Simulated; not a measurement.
# Ni2Se2, r2SCAN: a self-consistent calculation at fixed positions

Program: an electronic-structure code (development build), plane waves with its own PAW datasets. The cell is a known structure type with other elements put in, at an estimated volume. It was generated, and needn't be a real material.

## Input

Lengths are in Å, energies in eV and positions fractional. Keys for the starting density, mixing and convergence are left out.

```yaml
crystal:
  lattice:
    - [1.921456, 3.328056, 0.0]
    - [-1.921456, 3.328056, 0.0]
    - [0.0, 0.0, 6.266296]
  atoms:
    - { symbol: Ni, position: [0.33333, 0.33334, 0.0] }
    - { symbol: Ni, position: [0.66666, 0.66667, 0.5] }
    - { symbol: Se, position: [0.33333, 0.33334, 0.37679] }
    - { symbol: Se, position: [0.66666, 0.66667, 0.87679] }
kpoints:
  mp_grid: { grid: [5, 5, 3], shift: [0.0, 0.0, 0.5] }
magnetization:
  spin_polarized: false
scf:
  occupations: { method: fermi_dirac, width: 0.0234 }
  lower_state_search: "off"
hamiltonian:
  pseudopotentials: { kind: paw }
  xc: r2scan
basis:
  ecutwfc: 500
```

## Result

- Free energy: -22647.4791 eV per cell, -5661.8698 eV per atom (its zero depends on the PAW datasets)
- Energy extrapolated to zero smearing: -22647.4698 eV per cell
- Valence electrons: 68
- k-points at the start of the run: 10
- Spin: not polarised

Electrons near each atom are the smooth valence density's integral over a sphere (radii in Å: Ni 1.38, Se 1.40). The spheres may overlap, only waves up to 11 Å⁻¹ are summed, and the values aren't ionic charges.

| Atom | Electrons |
|---|---|
| Ni 1 | 17.67 |
| Ni 2 | 17.67 |
| Se 3 | 15.17 |
| Se 4 | 15.17 |

Long-wave Fourier components of the smooth valence density, as the integral over the cell of the density times exp(-iG·r), in electrons:

| h k l | d, Å | Re | Im |
|---|---|---|---|
| 0 1 0 | 3.328 | -25.7 | 0.00 |
| 1 0 0 | 3.328 | -25.7 | 0.00 |
| 1 1 0 | 3.328 | -25.7 | 0.00 |
| 0 0 2 | 3.133 | 28.2 | 22.3 |
| 0 1 1 | 2.939 | -13.0 | -10.0 |
| 0 1 -1 | 2.939 | 13.0 | -10.0 |
| 1 0 1 | 2.939 | -13.0 | -10.0 |
| 1 0 -1 | 2.939 | 13.0 | -10.0 |
| 1 1 1 | 2.939 | 13.0 | 10.0 |
| 1 1 -1 | 2.939 | -13.0 | 10.0 |
| 0 1 2 | 2.281 | -11.8 | -8.80 |
| 0 1 -2 | 2.281 | -11.8 | 8.80 |
| 1 0 2 | 2.281 | -11.8 | -8.80 |
| 1 0 -2 | 2.281 | -11.8 | 8.80 |

This state isn't known to be the ground state. Spin polarisation was switched off, and a magnetic state may lie much lower.
